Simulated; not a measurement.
# Pb6Sr2CuTe, r2SCAN: a self-consistent calculation at fixed positions

Program: an electronic-structure code (development build), plane waves with its own PAW datasets. The cell is a known structure type with other elements put in, at an estimated volume. It was generated, and needn't be a real material.

## Input

Lengths are in Å, energies in eV and positions fractional. Keys for the starting density, mixing and convergence are left out.

```yaml
crystal:
  lattice:
    - [0.0, 6.802732, 0.0]
    - [6.802732, 0.0, 0.0]
    - [3.401366, 3.401366, -5.302593]
  atoms:
    - { symbol: Pb, position: [0.206, 0.297, 0.0] }
    - { symbol: Pb, position: [0.297, 0.794, 0.0] }
    - { symbol: Pb, position: [0.794, 0.703, 0.0] }
    - { symbol: Pb, position: [0.703, 0.206, 0.0] }
    - { symbol: Pb, position: [0.28, 0.28, 0.44] }
    - { symbol: Pb, position: [0.72, 0.72, 0.56] }
    - { symbol: Sr, position: [0.75, 0.25, 0.5] }
    - { symbol: Sr, position: [0.25, 0.75, 0.5] }
    - { symbol: Cu, position: [0.0, 0.0, 0.0] }
    - { symbol: Te, position: [0.5, 0.5, 0.0] }
kpoints:
  mp_grid: { grid: [3, 3, 4], shift: [0.0, 0.0, 0.0] }
magnetization:
  spin_polarized: false
scf:
  occupations: { method: fermi_dirac }
  lower_state_search: "off"
hamiltonian:
  pseudopotentials: { kind: paw }
  xc: r2scan
basis:
  ecutwfc: 500
```

## Result

- Free energy: -92247.7266 eV per cell, -9224.7727 eV per atom (its zero depends on the PAW datasets)
- Energy extrapolated to zero smearing: -92247.6564 eV per cell
- Valence electrons: 139
- k-points at the start of the run: 19
- Spin: not polarised

Electrons near each atom are the smooth valence density's integral over a sphere (radii in Å: Pb 1.40, Sr 1.40, Cu 1.40, Te 1.40). The spheres may overlap, only waves up to 11 Å⁻¹ are summed, and the values aren't ionic charges.

| Atom | Electrons |
|---|---|
| Pb 1 | 12.43 |
| Pb 2 | 12.43 |
| Pb 3 | 12.43 |
| Pb 4 | 12.43 |
| Pb 5 | 12.45 |
| Pb 6 | 12.45 |
| Sr 7 | 8.09 |
| Sr 8 | 8.09 |
| Cu 9 | 18.94 |
| Te 10 | 15.49 |

Long-wave Fourier components of the smooth valence density, as its integral over the cell times exp(-iG·r), in electrons:

| h k l | d, Å | Re | Im |
|---|---|---|---|
| 0 1 0 | 5.726 | -0.62 | 0.00 |
| 0 1 1 | 5.726 | -0.61 | 0.00 |
| 1 0 0 | 5.726 | -0.63 | 0.00 |
| 1 0 1 | 5.726 | -0.62 | 0.00 |
| 0 0 1 | 5.303 | 39.5 | 0.00 |
| 1 1 1 | 4.810 | 33.6 | 0.00 |
| 1 -1 0 | 4.810 | 33.6 | 0.00 |
| 1 1 0 | 3.563 | 18.1 | 0.00 |
| 1 1 2 | 3.563 | 18.1 | 0.00 |
| 1 -1 1 | 3.563 | 18.1 | 0.00 |
| 1 -1 -1 | 3.563 | 18.1 | 0.00 |
| 0 2 1 | 3.401 | 24.6 | 0.00 |
| 2 0 1 | 3.401 | 24.6 | 0.00 |
| 0 1 2 | 3.137 | 13.3 | 0.00 |

This state isn't known to be the ground state.
